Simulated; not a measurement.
# Sb2Na2Ti2O, PBEsol: a self-consistent calculation at fixed positions

Program: an electronic-structure code (development build), plane waves with its own PAW datasets. The cell is strained, with displaced atoms. It was generated, and needn't be a real material.

## Input

Lengths are in Å, energies in eV and positions fractional. Keys for the starting density, mixing and convergence are left out.

```yaml
crystal:
  lattice:
    - [0.077774, 3.920953, -0.016441]
    - [4.01283, 0.077774, 0.07775]
    - [1.890294, 2.032141, -8.269642]
  atoms:
    - { symbol: Sb, position: [0.13499, 0.134342, 0.757922] }
    - { symbol: Sb, position: [0.874298, 0.857081, 0.243848] }
    - { symbol: Na, position: [0.299549, 0.317232, 0.356026] }
    - { symbol: Na, position: [0.634954, 0.701909, 0.641096] }
    - { symbol: Ti, position: [0.499004, 0.993984, 0.982927], spin: 1, spin_axis: [-0.14948, -0.78709, 0.59845] }
    - { symbol: Ti, position: [0.984791, 0.478457, 0.016695], spin: 1, spin_axis: [-0.7738, 0.63085, 0.05712] }
    - { symbol: O, position: [0.469901, 0.535988, 0.001864] }
kpoints:
  mp_grid: { grid: [5, 5, 2], shift: [0.5, 0.5, 0.0] }
magnetization:
  noncollinear: true
  spin_orbit: false
scf:
  occupations: { method: fermi_dirac }
hamiltonian:
  pseudopotentials: { kind: paw }
  xc: pbesol
basis:
  ecutwfc: 420
```

## Result

- Free energy: -21280.9308 eV per cell, -3040.1330 eV per atom (its zero depends on the PAW datasets)
- Energy extrapolated to zero smearing: -21280.8858 eV per cell
- Valence electrons: 78
- k-points at the start of the run: 26
- Spin: spinor wavefunctions, with every site's spin moment under 0.01 μB

Electrons near each atom are the smooth valence density's integral over a sphere (radii in Å: Sb 1.40, Na 1.40, Ti 1.40, O 0.95). The spheres may overlap, only waves up to 11 Å⁻¹ are summed, and the values aren't ionic charges.

| Atom | Electrons |
|---|---|
| Sb 1 | 13.38 |
| Sb 2 | 13.36 |
| Na 3 | 8.39 |
| Na 4 | 8.41 |
| Ti 5 | 11.56 |
| Ti 6 | 11.47 |
| O 7 | 5.82 |

Long-wave Fourier components of the smooth valence density, as its integral over the cell times exp(-iG·r), in electrons:

| h k l | d, Å | Re | Im |
|---|---|---|---|
| 0 0 1 | 8.296 | 18.4 | -0.14 |
| 0 0 2 | 4.148 | -2.87 | 0.12 |
| 0 1 0 | 3.931 | 4.03 | 0.94 |
| 0 1 1 | 3.863 | 4.72 | 2.92 |
| 1 0 1 | 3.822 | 6.17 | -3.66 |
| 1 0 0 | 3.806 | 2.64 | -2.05 |
| 0 1 -1 | 3.306 | -5.40 | -2.80 |
| 1 0 2 | 3.211 | -3.22 | 0.02 |
| 0 1 2 | 3.188 | -1.88 | 2.91 |
| 1 0 -1 | 3.183 | -4.49 | 4.34 |
| 1 1 1 | 2.859 | 20.1 | -0.30 |
| 0 0 3 | 2.765 | 26.5 | 0.26 |
| 1 -1 0 | 2.748 | 18.9 | 4.57 |
| 1 1 0 | 2.720 | -19.2 | -3.19 |

This state isn't known to be the ground state.
